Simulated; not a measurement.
# InCe3N, LDA with spin-orbit coupling: a self-consistent calculation at fixed positions

Program: an electronic-structure code (development build), plane waves with its own PAW datasets. The cell is a known structure type with other elements put in, at an estimated volume. It was generated, and needn't be a real material.

## Input

Lengths are in Å, energies in eV and positions fractional. Keys for the starting density, mixing and convergence are left out.

```yaml
crystal:
  lattice:
    - [5.021266, 0.0, 0.0]
    - [0.0, 5.021266, 0.0]
    - [0.0, 0.0, 5.021266]
  atoms:
    - { symbol: In, position: [0.0, 0.0, 0.0] }
    - { symbol: Ce, position: [0.5, 0.5, 0.0], spin: 1, spin_axis: [0.0, 0.0, 1.0] }
    - { symbol: Ce, position: [0.0, 0.5, 0.5], spin: 1, spin_axis: [0.0, 0.0, 1.0] }
    - { symbol: Ce, position: [0.5, 0.0, 0.5], spin: 1, spin_axis: [0.0, 0.0, 1.0] }
    - { symbol: "N", position: [0.5, 0.5, 0.5] }
kpoints:
  mp_grid: { grid: [4, 4, 4], shift: [0.5, 0.5, 0.5] }
magnetization:
  noncollinear: true
  spin_orbit: true
scf:
  occupations: { method: methfessel_paxton, width: 0.0216 }
hamiltonian:
  pseudopotentials: { kind: paw_fr }
  xc: lda
basis:
  ecutwfc: 420
```

## Result

- Free energy: -25046.4668 eV per cell, -5009.2934 eV per atom (its zero depends on the PAW datasets)
- Energy extrapolated to zero smearing: -25046.4670 eV per cell
- Valence electrons: 54
- k-points at the start of the run: 6
- Spin: spinor wavefunctions
- Total spin moment of the cell: about (0.0, 0.0, 2.5) μB

Electrons near each atom are the smooth valence density's integral over a sphere (radii in Å: In 1.40, Ce 1.40, N 1.02). The spheres may overlap, only waves up to 11 Å⁻¹ are summed, and the values aren't ionic charges. The spin moments are the program's own, under a smooth weight round each atom that overlaps its neighbours', so an atom can show some of a neighbour's spin and they needn't add up to the total.

| Atom | Electrons | Spin moment (x, y, z), μB |
|---|---|---|
| In 1 | 11.52 | 0.00, 0.00, 0.00 |
| Ce 2 | 9.38 | 0.00, 0.00, 0.64 |
| Ce 3 | 9.38 | 0.00, 0.00, 0.63 |
| Ce 4 | 9.38 | 0.00, 0.00, 0.63 |
| N 5 | 4.78 | 0.00, 0.00, -0.01 |

Long-wave Fourier components of the smooth valence density, as its integral over the cell times exp(-iG·r), in electrons:

| h k l | d, Å | Re | Im |
|---|---|---|---|
| 0 0 1 | 5.021 | -2.14 | 0.00 |
| 0 1 0 | 5.021 | -2.14 | 0.00 |
| 1 0 0 | 5.021 | -2.14 | 0.00 |
| 0 1 1 | 3.551 | 6.74 | 0.00 |
| 0 1 -1 | 3.551 | 6.74 | 0.00 |
| 1 0 1 | 3.551 | 6.74 | 0.00 |
| 1 0 -1 | 3.551 | 6.74 | 0.00 |
| 1 1 0 | 3.551 | 6.74 | 0.00 |
| 1 -1 0 | 3.551 | 6.74 | 0.00 |
| 1 1 1 | 2.899 | 16.8 | 0.00 |
| 1 1 -1 | 2.899 | 16.8 | 0.00 |
| 1 -1 1 | 2.899 | 16.8 | 0.00 |
| 1 -1 -1 | 2.899 | 16.8 | 0.00 |
| 0 0 2 | 2.511 | 18.7 | 0.00 |

This state isn't known to be the ground state. An open f shell has many self-consistent states, and a run often ends in a higher one.
